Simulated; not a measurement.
# Sm2In4P4, PBE: a self-consistent calculation at fixed positions

Program: an electronic-structure code (development build), plane waves with its own PAW datasets. The cell is a known structure type with other elements put in, then strained and with its atoms displaced. It was generated, and needn't be a real material.

## Input

Lengths are in Å, energies in eV and positions fractional. Keys for the starting density, mixing and convergence are left out.

```yaml
crystal:
  lattice:
    - [2.03203, 3.336468, 0.040497]
    - [-2.053609, 3.348926, 0.010484]
    - [0.130567, 0.128044, 17.44445]
  atoms:
    - { symbol: Sm, position: [0.979883, 0.015736, 0.498321] }
    - { symbol: Sm, position: [0.042499, 0.971145, 0.001663] }
    - { symbol: In, position: [0.696834, 0.63314, 0.324005] }
    - { symbol: In, position: [0.333481, 0.315335, 0.817538] }
    - { symbol: In, position: [0.672158, 0.659451, 0.180165] }
    - { symbol: In, position: [0.32539, 0.33463, 0.660014] }
    - { symbol: P, position: [0.319187, 0.316052, 0.391665] }
    - { symbol: P, position: [0.628319, 0.66316, 0.888852] }
    - { symbol: P, position: [0.325963, 0.35117, 0.105943] }
    - { symbol: P, position: [0.6762, 0.660543, 0.608709] }
kpoints:
  mp_grid: { grid: [5, 5, 1], shift: [0.0, 0.0, 0.5] }
magnetization:
  spin_polarized: false
scf:
  occupations: { method: fermi_dirac }
  lower_state_search: "off"
hamiltonian:
  pseudopotentials: { kind: paw }
  xc: pbe
basis:
  ecutwfc: 420
```

## Result

- Free energy: -41899.1804 eV per cell, -4189.9180 eV per atom (its zero depends on the PAW datasets)
- Energy extrapolated to zero smearing: -41898.4038 eV per cell
- Valence electrons: 104
- k-points at the start of the run: 13
- Spin: not polarised

Electrons near each atom are the smooth valence density's integral over a sphere (radii in Å: Sm 1.40, In 1.40, P 1.39). The spheres may overlap, only waves up to 11 Å⁻¹ are summed, and the values aren't ionic charges.

| Atom | Electrons |
|---|---|
| Sm 1 | 13.76 |
| Sm 2 | 13.74 |
| In 3 | 11.64 |
| In 4 | 11.54 |
| In 5 | 11.59 |
| In 6 | 11.71 |
| P 7 | 4.65 |
| P 8 | 4.60 |
| P 9 | 4.61 |
| P 10 | 4.77 |

Long-wave Fourier components of the smooth valence density, as its integral over the cell times exp(-iG·r), in electrons:

| h k l | d, Å | Re | Im |
|---|---|---|---|
| 0 0 1 | 17.442 | -1.88 | -0.74 |
| 0 0 2 | 8.721 | 4.99 | -1.39 |
| 0 0 3 | 5.814 | 0.56 | 1.78 |
| 0 0 4 | 4.360 | -0.39 | -2.26 |
| 0 1 0 | 3.496 | -3.47 | -0.87 |
| 0 0 5 | 3.488 | 5.24 | -3.19 |
| 1 0 0 | 3.476 | -0.53 | -1.23 |
| 0 1 -1 | 3.431 | -19.0 | 1.72 |
| 0 1 1 | 3.425 | 21.1 | 6.01 |
| 1 0 1 | 3.422 | 20.7 | -5.23 |
| 1 0 -1 | 3.396 | -22.5 | -1.88 |
| 1 1 0 | 3.342 | -2.58 | -1.80 |
| 1 1 1 | 3.292 | -18.6 | -2.52 |
| 1 1 -1 | 3.274 | 21.0 | -1.02 |

This state isn't known to be the ground state.
